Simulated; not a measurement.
# Ga4Zr2, a composed functional: a self-consistent calculation at fixed positions

Program: an electronic-structure code (development build), plane waves with its own PAW datasets. The cell matches entry 1522709 of the Crystallography Open Database, at 0.983 times its volume per atom.

## Input

Lengths are in Å, energies in eV and positions fractional. Keys for the starting density, mixing and convergence are left out.

```yaml
crystal:
  lattice:
    - [6.410801, 1.98578712, 0.0]
    - [6.410801, -1.98578712, 0.0]
    - [0.0, 0.0, -4.09984993]
  atoms:
    - { symbol: Ga, position: [0.0, 0.0, 0.0] }
    - { symbol: Ga, position: [0.176, 0.176, 0.5] }
    - { symbol: Ga, position: [0.824, 0.824, 0.5] }
    - { symbol: Ga, position: [0.5, 0.5, 0.5] }
    - { symbol: Zr, position: [0.351, 0.351, 0.0] }
    - { symbol: Zr, position: [0.649, 0.649, 0.0] }
kpoints:
  mp_grid: { grid: [5, 5, 5], shift: [0.0, 0.0, 0.5] }
magnetization:
  spin_polarized: false
scf:
  occupations: { method: fermi_dirac }
  lower_state_search: "off"
hamiltonian:
  pseudopotentials: { kind: paw }
  xc: { exchange: pbe, correlation: lyp }
basis:
  ecutwfc: 420
```

## Result

- Free energy: -23499.5544 eV per cell, -3916.5924 eV per atom (its zero depends on the PAW datasets)
- Energy extrapolated to zero smearing: -23499.5237 eV per cell
- Valence electrons: 76
- k-points at the start of the run: 27
- Spin: not polarised

Electrons near each atom are the smooth valence density's integral over a sphere (radii in Å: Ga 1.40, Zr 1.40). The spheres may overlap, only waves up to 11 Å⁻¹ are summed, and the values aren't ionic charges.

| Atom | Electrons |
|---|---|
| Ga 1 | 12.23 |
| Ga 2 | 12.22 |
| Ga 3 | 12.22 |
| Ga 4 | 12.18 |
| Zr 5 | 10.16 |
| Zr 6 | 10.16 |

Long-wave Fourier components of the smooth valence density, as its integral over the cell times exp(-iG·r), in electrons:

| h k l | d, Å | Re | Im |
|---|---|---|---|
| 1 1 0 | 6.411 | 3.51 | 0.00 |
| 0 0 1 | 4.100 | -4.94 | 0.00 |
| 0 1 0 | 3.794 | 0.20 | 0.00 |
| 1 0 0 | 3.794 | 0.20 | 0.00 |
| 1 1 1 | 3.454 | 7.65 | 0.00 |
| 1 1 -1 | 3.454 | 7.65 | 0.00 |
| 2 2 0 | 3.205 | 2.91 | 0.00 |
| 1 2 0 | 2.909 | -6.98 | 0.00 |
| 2 1 0 | 2.909 | -6.98 | 0.00 |
| 0 1 1 | 2.784 | 3.26 | 0.00 |
| 0 1 -1 | 2.784 | 3.26 | 0.00 |
| 1 0 1 | 2.784 | 3.26 | 0.00 |
| 1 0 -1 | 2.784 | 3.26 | 0.00 |
| 2 2 1 | 2.525 | -3.01 | 0.00 |

This state isn't known to be the ground state.
